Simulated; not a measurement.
# Li5O5Sb, PBE: a self-consistent calculation at fixed positions

Program: an electronic-structure code (development build), plane waves with its own PAW datasets. The cell matches entry 1530019 of the Crystallography Open Database, at 0.990 times its volume per atom.

## Input

Lengths are in Å, energies in eV and positions fractional. Keys for the starting density, mixing and convergence are left out.

```yaml
crystal:
  lattice:
    - [0.0, 3.970712, 0.0]
    - [4.845784, -1.985356, 0.0]
    - [1.883208, 0.0, -5.456869]
  atoms:
    - { symbol: Li, position: [0.307, 0.614, 0.853] }
    - { symbol: Li, position: [0.693, 0.386, 0.147] }
    - { symbol: O, position: [0.1426, 0.2852, 0.1736] }
    - { symbol: O, position: [0.8574, 0.7148, 0.8264] }
    - { symbol: Sb, position: [0.0, 0.0, 0.0] }
    - { symbol: O, position: [0.1576, 0.3152, 0.686] }
    - { symbol: O, position: [0.8424, 0.6848, 0.314] }
    - { symbol: Li, position: [0.0, 0.0, 0.5] }
    - { symbol: Li, position: [0.286, 0.572, 0.346] }
    - { symbol: Li, position: [0.714, 0.428, 0.654] }
    - { symbol: O, position: [0.5, 0.0, 0.0] }
kpoints:
  mp_grid: { grid: [5, 4, 4], shift: [0.5, 0.0, 0.5] }
magnetization:
  spin_polarized: false
scf:
  occupations: { method: fermi_dirac }
  lower_state_search: "off"
hamiltonian:
  pseudopotentials: { kind: paw }
  xc: pbe
basis:
  ecutwfc: 420
```

## Result

- Free energy: -10353.0862 eV per cell, -941.1897 eV per atom (its zero depends on the PAW datasets)
- Energy extrapolated to zero smearing: -10353.0862 eV per cell
- Valence electrons: 60
- k-points at the start of the run: 40
- Spin: not polarised

Electrons near each atom are the smooth valence density's integral over a sphere (radii in Å: Li 1.40, O 0.95, Sb 1.40). The spheres may overlap, only waves up to 11 Å⁻¹ are summed, and the values aren't ionic charges.

| Atom | Electrons |
|---|---|
| Li 1 | 3.61 |
| Li 2 | 3.61 |
| O 3 | 5.79 |
| O 4 | 5.79 |
| Sb 5 | 14.19 |
| O 6 | 5.77 |
| O 7 | 5.77 |
| Li 8 | 3.48 |
| Li 9 | 3.60 |
| Li 10 | 3.60 |
| O 11 | 5.81 |

Long-wave Fourier components of the smooth valence density, as its integral over the cell times exp(-iG·r), in electrons:

| h k l | d, Å | Re | Im |
|---|---|---|---|
| 0 0 1 | 5.457 | 16.4 | 0.00 |
| 0 1 0 | 4.581 | 4.54 | 0.00 |
| 0 1 1 | 4.259 | 13.9 | 0.00 |
| 1 0 0 | 3.643 | 16.6 | 0.00 |
| 1 -1 0 | 3.643 | 16.6 | 0.00 |
| 1 0 1 | 3.230 | 3.27 | 0.00 |
| 1 -1 -1 | 3.230 | 3.27 | 0.00 |
| 0 1 -1 | 3.052 | 13.1 | 0.00 |
| 1 0 -1 | 2.863 | 1.89 | 0.00 |
| 1 -1 1 | 2.863 | 1.89 | 0.00 |
| 0 1 2 | 2.776 | 3.15 | 0.00 |
| 0 0 2 | 2.728 | 0.88 | 0.00 |
| 1 1 1 | 2.461 | 1.14 | 0.00 |
| 1 -2 -1 | 2.461 | 1.14 | 0.00 |

This state isn't known to be the ground state.
